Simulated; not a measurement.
# Co2, a composed functional +U: a self-consistent calculation at fixed positions

Program: an electronic-structure code (development build), plane waves with its own PAW datasets. The cell is a known structure type with other elements put in, at an estimated volume. It was generated, and needn't be a real material.

## Input

Lengths are in Å, energies in eV and positions fractional. Keys for the starting density, mixing and convergence are left out.

```yaml
crystal:
  lattice:
    - [2.254874, 0.0, 0.0]
    - [-1.127437, 1.952779, 0.0]
    - [0.0, 0.0, 3.638937]
  atoms:
    - { symbol: Co, position: [0.3333, 0.6667, 0.25] }
    - { symbol: Co, position: [0.6666, 0.3333, 0.75] }
kpoints:
  mp_grid: { grid: [9, 9, 5], shift: [0.0, 0.0, 0.0] }
magnetization:
  spin_polarized: false
scf:
  occupations: { method: cold, width: 0.061 }
  lower_state_search: "off"
hamiltonian:
  pseudopotentials: { kind: paw }
  xc: { exchange: { slater: 0.51, rpw86: 0.49 }, correlation: lyp }
  hubbard:
    projectors: all-electron-ortho-atomic
    sites: [{ species: Co, l: d, u_eff: 4.48 }]
basis:
  ecutwfc: 420
```

## Result

- Free energy: -10175.7146 eV per cell, -5087.8573 eV per atom (its zero depends on the PAW datasets)
- Energy extrapolated to zero smearing: -10175.7145 eV per cell
- Valence electrons: 34
- k-points at the start of the run: 75
- Spin: not polarised

Electrons near each atom are the smooth valence density's integral over a sphere (radii in Å: Co 1.39). The spheres may overlap, only waves up to 11 Å⁻¹ are summed, and the values aren't ionic charges.

| Atom | Electrons |
|---|---|
| Co 1 | 18.40 |
| Co 2 | 18.40 |

Eigenvalues of the Hubbard occupation matrices (for one spin):

- Co 1 3d: 0.77 0.80 0.80 0.82 0.82
- Co 2 3d: 0.77 0.80 0.80 0.82 0.82

Long-wave Fourier components of the smooth valence density, as its integral over the cell times exp(-iG·r), in electrons:

| h k l | d, Å | Re | Im |
|---|---|---|---|
| 0 1 0 | 1.953 | -9.39 | 0.00 |
| 1 0 0 | 1.953 | -9.39 | 0.00 |
| 1 -1 0 | 1.953 | -9.39 | 0.00 |
| 0 0 2 | 1.819 | -17.6 | 0.00 |
| 0 1 1 | 1.721 | 14.4 | 0.00 |
| 0 1 -1 | 1.721 | -14.4 | 0.00 |
| 1 0 1 | 1.721 | -14.4 | 0.00 |
| 1 0 -1 | 1.721 | 14.4 | 0.00 |
| 1 -1 1 | 1.721 | 14.4 | 0.00 |
| 1 -1 -1 | 1.721 | -14.4 | 0.00 |
| 0 1 2 | 1.331 | 6.00 | 0.00 |
| 0 1 -2 | 1.331 | 6.00 | 0.00 |
| 1 0 2 | 1.331 | 6.00 | 0.00 |
| 1 0 -2 | 1.331 | 6.00 | 0.00 |

This state isn't known to be the ground state.
